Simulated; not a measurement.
# PbHgO2, r2SCAN: a self-consistent calculation at fixed positions

Program: an electronic-structure code (development build), plane waves with its own PAW datasets. The cell is a known structure type with other elements put in, at an estimated volume. It was generated, and needn't be a real material.

## Input

Lengths are in Å, energies in eV and positions fractional. Keys for the starting density, mixing and convergence are left out.

```yaml
crystal:
  lattice:
    - [3.102669, 1.805227, 0.0]
    - [3.102669, -1.805227, 0.0]
    - [0.135141, 0.0, -6.144236]
  atoms:
    - { symbol: Pb, position: [0.0, 0.0, 0.0] }
    - { symbol: Hg, position: [0.5, 0.5, 0.5] }
    - { symbol: O, position: [0.3343, 0.3343, 0.2067] }
    - { symbol: O, position: [0.6657, 0.6657, 0.7933] }
kpoints:
  mp_grid: { grid: [6, 6, 3], shift: [0.5, 0.5, 0.0] }
magnetization:
  spin_polarized: false
scf:
  occupations: { method: fermi_dirac }
  lower_state_search: "off"
hamiltonian:
  pseudopotentials: { kind: paw }
  xc: r2scan
basis:
  ecutwfc: 500
```

## Result

- Free energy: -26883.2002 eV per cell, -6720.8000 eV per atom (its zero depends on the PAW datasets)
- Energy extrapolated to zero smearing: -26883.1976 eV per cell
- Valence electrons: 46
- k-points at the start of the run: 33
- Spin: not polarised

Electrons near each atom are the smooth valence density's integral over a sphere (radii in Å: Pb 1.40, Hg 1.40, O 0.95). The spheres may overlap, only waves up to 11 Å⁻¹ are summed, and the values aren't ionic charges.

| Atom | Electrons |
|---|---|
| Pb 1 | 11.95 |
| Hg 2 | 18.59 |
| O 3 | 5.61 |
| O 4 | 5.61 |

Long-wave Fourier components of the smooth valence density, as its integral over the cell times exp(-iG·r), in electrons:

| h k l | d, Å | Re | Im |
|---|---|---|---|
| 0 0 1 | 6.144 | -2.83 | 0.00 |
| 0 1 0 | 3.120 | -9.73 | 0.00 |
| 1 0 0 | 3.120 | -9.73 | 0.00 |
| 1 1 0 | 3.102 | 16.0 | 0.00 |
| 0 0 2 | 3.072 | 12.5 | 0.00 |
| 0 1 1 | 2.795 | 10.4 | 0.00 |
| 1 0 1 | 2.795 | 10.4 | 0.00 |
| 1 1 1 | 2.794 | 1.33 | 0.00 |
| 1 0 -1 | 2.770 | 24.4 | 0.00 |
| 0 1 -1 | 2.770 | 24.4 | 0.00 |
| 1 1 -1 | 2.745 | -12.8 | 0.00 |
| 1 1 2 | 2.207 | 20.4 | 0.00 |
| 1 0 2 | 2.201 | -4.10 | 0.00 |
| 0 1 2 | 2.201 | -4.10 | 0.00 |

This state isn't known to be the ground state.
